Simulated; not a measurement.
# PbO3V, r2SCAN with spin-orbit coupling: a self-consistent calculation at fixed positions

Program: an electronic-structure code (development build), plane waves with its own PAW datasets. The cell is a known structure type with other elements put in, at an estimated volume. It was generated, and needn't be a real material.

## Input

Lengths are in Å, energies in eV and positions fractional. Keys for the starting density, mixing and convergence are left out.

```yaml
crystal:
  lattice:
    - [2.920908, 2.92438, 0.0]
    - [2.920908, -2.92438, 0.0]
    - [0.0, 0.0, -4.100182]
  atoms:
    - { symbol: Pb, position: [0.0, 0.0, 0.0] }
    - { symbol: O, position: [0.482, 0.038, 0.5] }
    - { symbol: O, position: [0.962, 0.518, 0.5] }
    - { symbol: O, position: [0.48, 0.52, 0.0] }
    - { symbol: V, position: [0.469, 0.531, 0.5], spin: 2, spin_axis: [0.70669, 0.70753, 0.0] }
kpoints:
  mp_grid: { grid: [4, 4, 5], shift: [0.0, 0.0, 0.0] }
magnetization:
  noncollinear: true
  spin_orbit: true
scf:
  occupations: { method: fermi_dirac }
hamiltonian:
  pseudopotentials: { kind: paw_fr }
  xc: r2scan
basis:
  ecutwfc: 500
```

## Result

- Free energy: -16510.4628 eV per cell, -3302.0926 eV per atom (its zero depends on the PAW datasets)
- Energy extrapolated to zero smearing: -16510.4257 eV per cell
- Valence electrons: 45
- k-points at the start of the run: 50
- Spin: spinor wavefunctions
- Total spin moment of the cell: about (0.7, 0.7, 0.0) μB

Electrons near each atom are the smooth valence density's integral over a sphere (radii in Å: Pb 1.40, O 0.95, V 1.40). The spheres may overlap, only waves up to 11 Å⁻¹ are summed, and the values aren't ionic charges. The spin moments are the program's own, under a smooth weight round each atom that overlaps its neighbours', so an atom can show some of a neighbour's spin and they needn't add up to the total.

| Atom | Electrons | Spin moment (x, y, z), μB |
|---|---|---|
| Pb 1 | 11.68 | 0.00, 0.00, 0.00 |
| O 2 | 5.60 | 0.00, 0.00, 0.00 |
| O 3 | 5.60 | 0.00, 0.00, 0.00 |
| O 4 | 5.61 | 0.00, 0.00, 0.00 |
| V 5 | 12.30 | 0.75, 0.76, 0.00 |

Long-wave Fourier components of the smooth valence density, as the integral over the cell of the density times exp(-iG·r), in electrons:

| h k l | d, Å | Re | Im |
|---|---|---|---|
| 0 1 0 | 4.133 | -5.29 | 1.88 |
| 1 0 0 | 4.133 | -5.29 | -1.88 |
| 0 0 1 | 4.100 | -5.41 | 0.00 |
| 1 -1 0 | 2.924 | 10.6 | 1.08 |
| 1 1 0 | 2.921 | 10.8 | 0.00 |
| 0 1 1 | 2.911 | 10.7 | -0.44 |
| 0 1 -1 | 2.911 | 10.7 | -0.44 |
| 1 0 1 | 2.911 | 10.7 | 0.44 |
| 1 0 -1 | 2.911 | 10.7 | 0.44 |
| 1 -1 1 | 2.381 | 9.99 | 0.94 |
| 1 -1 -1 | 2.381 | 9.99 | 0.94 |
| 1 1 1 | 2.379 | 9.99 | 0.00 |
| 1 1 -1 | 2.379 | 9.99 | 0.00 |
| 0 2 0 | 2.067 | 18.8 | -5.16 |

This state isn't known to be the ground state.
